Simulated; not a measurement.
# Pb2, PBE: a self-consistent calculation at fixed positions

Program: an electronic-structure code (development build), plane waves with its own PAW datasets. The cell is a known structure type with other elements put in, at an estimated volume. It was generated, and needn't be a real material.

## Input

Lengths are in Å, energies in eV and positions fractional. Keys for the starting density, mixing and convergence are left out.

```yaml
crystal:
  lattice:
    - [3.681358, 0.0, 0.0]
    - [-1.840679, 3.188155, 0.0]
    - [0.0, 0.0, 5.911022]
  atoms:
    - { symbol: Pb, position: [0.3333, 0.6667, 0.25] }
    - { symbol: Pb, position: [0.6666, 0.3333, 0.75] }
kpoints:
  mp_grid: { grid: [6, 6, 3], shift: [0.0, 0.0, 0.5] }
magnetization:
  spin_polarized: false
scf:
  occupations: { method: fermi_dirac }
  lower_state_search: "off"
hamiltonian:
  pseudopotentials: { kind: paw }
  xc: pbe
basis:
  ecutwfc: 420
```

## Result

- Free energy: -23812.6538 eV per cell, -11906.3269 eV per atom (its zero depends on the PAW datasets)
- Energy extrapolated to zero smearing: -23812.6230 eV per cell
- Valence electrons: 28
- k-points at the start of the run: 26
- Spin: not polarised

Electrons near each atom are the smooth valence density's integral over a sphere (radii in Å: Pb 1.40). The spheres may overlap, only waves up to 11 Å⁻¹ are summed, and the values aren't ionic charges.

| Atom | Electrons |
|---|---|
| Pb 1 | 11.90 |
| Pb 2 | 11.90 |

Long-wave Fourier components of the smooth valence density, as its integral over the cell times exp(-iG·r), in electrons:

| h k l | d, Å | Re | Im |
|---|---|---|---|
| 0 1 0 | 3.188 | -7.91 | 0.00 |
| 1 0 0 | 3.188 | -7.91 | 0.00 |
| 1 -1 0 | 3.188 | -7.91 | 0.00 |
| 0 0 2 | 2.955 | -14.6 | 0.00 |
| 0 1 1 | 2.806 | 12.0 | 0.00 |
| 0 1 -1 | 2.806 | -12.0 | 0.00 |
| 1 0 1 | 2.806 | -12.0 | 0.00 |
| 1 0 -1 | 2.806 | 12.0 | 0.00 |
| 1 -1 1 | 2.806 | 12.0 | 0.00 |
| 1 -1 -1 | 2.806 | -12.0 | 0.00 |
| 0 1 2 | 2.167 | 4.90 | 0.00 |
| 0 1 -2 | 2.167 | 4.90 | 0.00 |
| 1 0 2 | 2.167 | 4.90 | 0.00 |
| 1 0 -2 | 2.167 | 4.90 | 0.00 |

This state isn't known to be the ground state.
